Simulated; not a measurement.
# Ca4Al4Ge4, r2SCAN: a self-consistent calculation at fixed positions

Program: an electronic-structure code (development build), plane waves with its own PAW datasets. The cell is a slab in vacuum. It was generated, and needn't be a real material.

## Input

Lengths are in Å, energies in eV and positions fractional. Keys for the starting density, mixing and convergence are left out.

```yaml
crystal:
  lattice:
    - [16.68867, 0.0, 0.0]
    - [-0.018388, -4.024175, 0.0]
    - [0.0, 0.0, 19.71303937]
  atoms:
    - { symbol: Ca, position: [0.248165, 0.751806, 0.50580477] }
    - { symbol: Ca, position: [0.755304, 0.718489, 0.50161631] }
    - { symbol: Al, position: [0.159068, 0.236603, 0.56038061] }
    - { symbol: Al, position: [0.652811, 0.223975, 0.43118668] }
    - { symbol: Al, position: [0.355575, 0.213172, 0.56881332] }
    - { symbol: Al, position: [0.857745, 0.259197, 0.4446236] }
    - { symbol: Ge, position: [0.620477, 0.182623, 0.56812093] }
    - { symbol: Ge, position: [0.123012, 0.255403, 0.43792405] }
    - { symbol: Ge, position: [0.896887, 0.213774, 0.56474821] }
    - { symbol: Ge, position: [0.386185, 0.224895, 0.43597952] }
    - { symbol: Ca, position: [0.011905, 0.772386, 0.49647263] }
    - { symbol: Ca, position: [0.517359, 0.731534, 0.50254364] }
kpoints:
  mp_grid: { grid: [1, 5, 1], shift: [0.5, 0.0, 0.0] }
magnetization:
  spin_polarized: false
scf:
  occupations: { method: fermi_dirac }
  lower_state_search: "off"
hamiltonian:
  pseudopotentials: { kind: paw }
  xc: r2scan
efield:
  axis: 3
  dipole_correction: true
  amplitude: 0.24
basis:
  ecutwfc: 500
```

## Result

- Free energy: -26652.1843 eV per cell, -2221.0154 eV per atom (its zero depends on the PAW datasets)
- Energy extrapolated to zero smearing: -26651.9571 eV per cell
- Valence electrons: 108
- k-points at the start of the run: 3
- Spin: not polarised

Electrons near each atom are the smooth valence density's integral over a sphere (radii in Å: Ca 1.40, Al 1.40, Ge 1.40). The spheres may overlap, only waves up to 11 Å⁻¹ are summed, and the values aren't ionic charges.

| Atom | Electrons |
|---|---|
| Ca 1 | 8.56 |
| Ca 2 | 8.49 |
| Al 3 | 1.94 |
| Al 4 | 1.75 |
| Al 5 | 1.75 |
| Al 6 | 1.91 |
| Ge 7 | 12.68 |
| Ge 8 | 12.78 |
| Ge 9 | 12.72 |
| Ge 10 | 12.61 |
| Ca 11 | 8.41 |
| Ca 12 | 8.41 |

Long-wave Fourier components of the smooth valence density, as its integral over the cell times exp(-iG·r), in electrons:

| h k l | d, Å | Re | Im |
|---|---|---|---|
| 0 0 1 | 19.713 | -101 | 0.89 |
| 1 0 0 | 16.689 | 0.83 | -0.63 |
| 1 0 1 | 12.737 | -11.7 | 0.77 |
| 1 0 -1 | 12.737 | 9.66 | 0.60 |
| 0 0 2 | 9.857 | 81.0 | -1.50 |
| 1 0 2 | 8.487 | 20.9 | -0.94 |
| 1 0 -2 | 8.487 | -18.0 | -0.68 |
| 2 0 0 | 8.344 | 3.19 | -3.33 |
| 2 0 1 | 7.684 | -2.70 | 3.51 |
| 2 0 -1 | 7.684 | -3.18 | 2.83 |
| 0 0 3 | 6.571 | -54.8 | 1.61 |
| 2 0 2 | 6.369 | 1.78 | -3.27 |
| 2 0 -2 | 6.369 | 2.59 | -2.19 |
| 1 0 3 | 6.114 | -26.6 | 1.03 |

This state isn't known to be the ground state.
